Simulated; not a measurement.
# Ag4Hg6, a composed functional: a self-consistent calculation at fixed positions

Program: an electronic-structure code (development build), plane waves with its own PAW datasets. The cell is a known structure type with other elements put in, at an estimated volume. It was generated, and needn't be a real material.

## Input

Lengths are in Å, energies in eV and positions fractional. Keys for the starting density, mixing and convergence are left out.

```yaml
crystal:
  lattice:
    - [7.949622, 0.0, 0.0]
    - [0.0, 7.949622, 0.0]
    - [0.0, 0.0, 3.853973]
  atoms:
    - { symbol: Ag, position: [0.63399, 0.13399, 0.0] }
    - { symbol: Ag, position: [0.86601, 0.63399, 0.0] }
    - { symbol: Ag, position: [0.36601, 0.86601, 0.0] }
    - { symbol: Ag, position: [0.13399, 0.36601, 0.0] }
    - { symbol: Hg, position: [0.0, 0.0, 0.0] }
    - { symbol: Hg, position: [0.5, 0.5, 0.0] }
    - { symbol: Hg, position: [0.16226, 0.66226, 0.5] }
    - { symbol: Hg, position: [0.33774, 0.16226, 0.5] }
    - { symbol: Hg, position: [0.83774, 0.33774, 0.5] }
    - { symbol: Hg, position: [0.66226, 0.83774, 0.5] }
kpoints:
  mp_grid: { grid: [1, 1, 3], shift: [0, 0, 0] }
magnetization:
  spin_polarized: false
scf:
  occupations: { method: cold, width: 0.213 }
hamiltonian:
  pseudopotentials: { kind: paw }
  xc:
    exchange: pbe
    correlation: pbe
    exx: { coeff: 0.112, omega: 0.174 }
basis:
  ecutwfc: 420
```

## Result

The hybrid ran on the mesh above. Its free energy and density were then corrected to a 3×3×5 mesh, by adding the change that a PBE run showed between the two meshes.

- Free energy: -113256.5123 eV per cell, -11325.6512 eV per atom (its zero depends on the PAW datasets)
- Valence electrons: 196
- k-points at the start of the run: 2
- Spin: not polarised

Electrons near each atom are the smooth valence density's integral over a sphere (radii in Å: Ag 1.40, Hg 1.40). The spheres may overlap, only waves up to 11 Å⁻¹ are summed, and the values aren't ionic charges.

| Atom | Electrons |
|---|---|
| Ag 1 | 17.95 |
| Ag 2 | 17.95 |
| Ag 3 | 17.95 |
| Ag 4 | 17.95 |
| Hg 5 | 18.48 |
| Hg 6 | 18.48 |
| Hg 7 | 18.51 |
| Hg 8 | 18.51 |
| Hg 9 | 18.51 |
| Hg 10 | 18.51 |

Long-wave Fourier components of the smooth valence density, as the integral over the cell of the density times exp(-iG·r), in electrons:

| h k l | d, Å | Re | Im |
|---|---|---|---|
| 1 1 0 | 5.621 | -14.1 | 0.00 |
| 1 -1 0 | 5.621 | -14.1 | 0.00 |
| 0 2 0 | 3.975 | -3.79 | 0.00 |
| 2 0 0 | 3.975 | -3.79 | 0.00 |
| 0 0 1 | 3.854 | 29.0 | 0.00 |
| 1 2 0 | 3.555 | -1.32 | 0.00 |
| 1 -2 0 | 3.555 | 1.32 | 0.00 |
| 2 1 0 | 3.555 | 1.32 | 0.00 |
| 2 -1 0 | 3.555 | -1.32 | 0.00 |
| 1 1 1 | 3.179 | 17.2 | 0.00 |
| 1 1 -1 | 3.179 | 17.2 | 0.00 |
| 1 -1 1 | 3.179 | 17.2 | 0.00 |
| 1 -1 -1 | 3.179 | 17.2 | 0.00 |
| 2 2 0 | 2.811 | 33.9 | 0.00 |

This state isn't known to be the ground state.
